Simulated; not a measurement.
# K2SnCl6, PBE: a self-consistent calculation at fixed positions

Program: an electronic-structure code (development build), plane waves with its own PAW datasets. The cell is strained, with displaced atoms. It was generated, and needn't be a real material.

## Input

Lengths are in Å, energies in eV and positions fractional. Keys for the starting density, mixing and convergence are left out.

```yaml
crystal:
  lattice:
    - [-0.006688, 4.932626, 4.968975]
    - [5.023121, -0.004886, 4.967173]
    - [5.05604, 4.963743, -0.037804]
  atoms:
    - { symbol: K, position: [0.230777, 0.268556, 0.270097] }
    - { symbol: K, position: [0.703352, 0.746653, 0.762442] }
    - { symbol: Sn, position: [0.020825, 0.968238, 0.981784] }
    - { symbol: Cl, position: [0.75098, 0.228777, 0.240614] }
    - { symbol: Cl, position: [0.221495, 0.764855, 0.237707] }
    - { symbol: Cl, position: [0.206372, 0.76432, 0.761879] }
    - { symbol: Cl, position: [0.732955, 0.23376, 0.793535] }
    - { symbol: Cl, position: [0.237364, 0.233384, 0.782396] }
    - { symbol: Cl, position: [0.769903, 0.754668, 0.274627] }
kpoints:
  mp_grid: { grid: [3, 3, 3], shift: [0.5, 0.5, 0.5] }
magnetization:
  spin_polarized: false
scf:
  occupations: { method: fermi_dirac }
  lower_state_search: "off"
hamiltonian:
  pseudopotentials: { kind: paw }
  xc: pbe
basis:
  ecutwfc: 420
```

## Result

- Free energy: -15588.5069 eV per cell, -1732.0563 eV per atom (its zero depends on the PAW datasets)
- Energy extrapolated to zero smearing: -15588.5069 eV per cell
- Valence electrons: 74
- k-points at the start of the run: 14
- Spin: not polarised

Electrons near each atom are the smooth valence density's integral over a sphere (radii in Å: K 1.40, Sn 1.40, Cl 1.28). The spheres may overlap, only waves up to 11 Å⁻¹ are summed, and the values aren't ionic charges.

| Atom | Electrons |
|---|---|
| K 1 | 7.78 |
| K 2 | 7.79 |
| Sn 3 | 12.67 |
| Cl 4 | 6.22 |
| Cl 5 | 6.31 |
| Cl 6 | 6.38 |
| Cl 7 | 6.25 |
| Cl 8 | 6.24 |
| Cl 9 | 6.29 |

Long-wave Fourier components of the smooth valence density, as its integral over the cell times exp(-iG·r), in electrons:

| h k l | d, Å | Re | Im |
|---|---|---|---|
| 0 0 1 | 5.805 | 14.3 | 0.90 |
| 1 0 0 | 5.756 | 13.4 | -1.29 |
| 0 1 0 | 5.754 | 13.5 | 2.21 |
| 1 1 1 | 5.746 | 17.4 | 1.94 |
| 0 1 1 | 5.043 | 7.85 | 2.75 |
| 1 1 0 | 4.987 | 8.31 | 1.73 |
| 1 0 1 | 4.950 | 8.17 | -2.94 |
| 1 0 -1 | 3.560 | 11.2 | 0.73 |
| 1 1 2 | 3.542 | 11.2 | -1.47 |
| 1 2 1 | 3.532 | 11.3 | 3.62 |
| 0 1 -1 | 3.526 | 12.4 | -1.05 |
| 1 -1 0 | 3.523 | 11.4 | -2.71 |
| 2 1 1 | 3.501 | 11.3 | 5.60 |
| 0 1 2 | 3.046 | 8.43 | 2.74 |

This state isn't known to be the ground state.
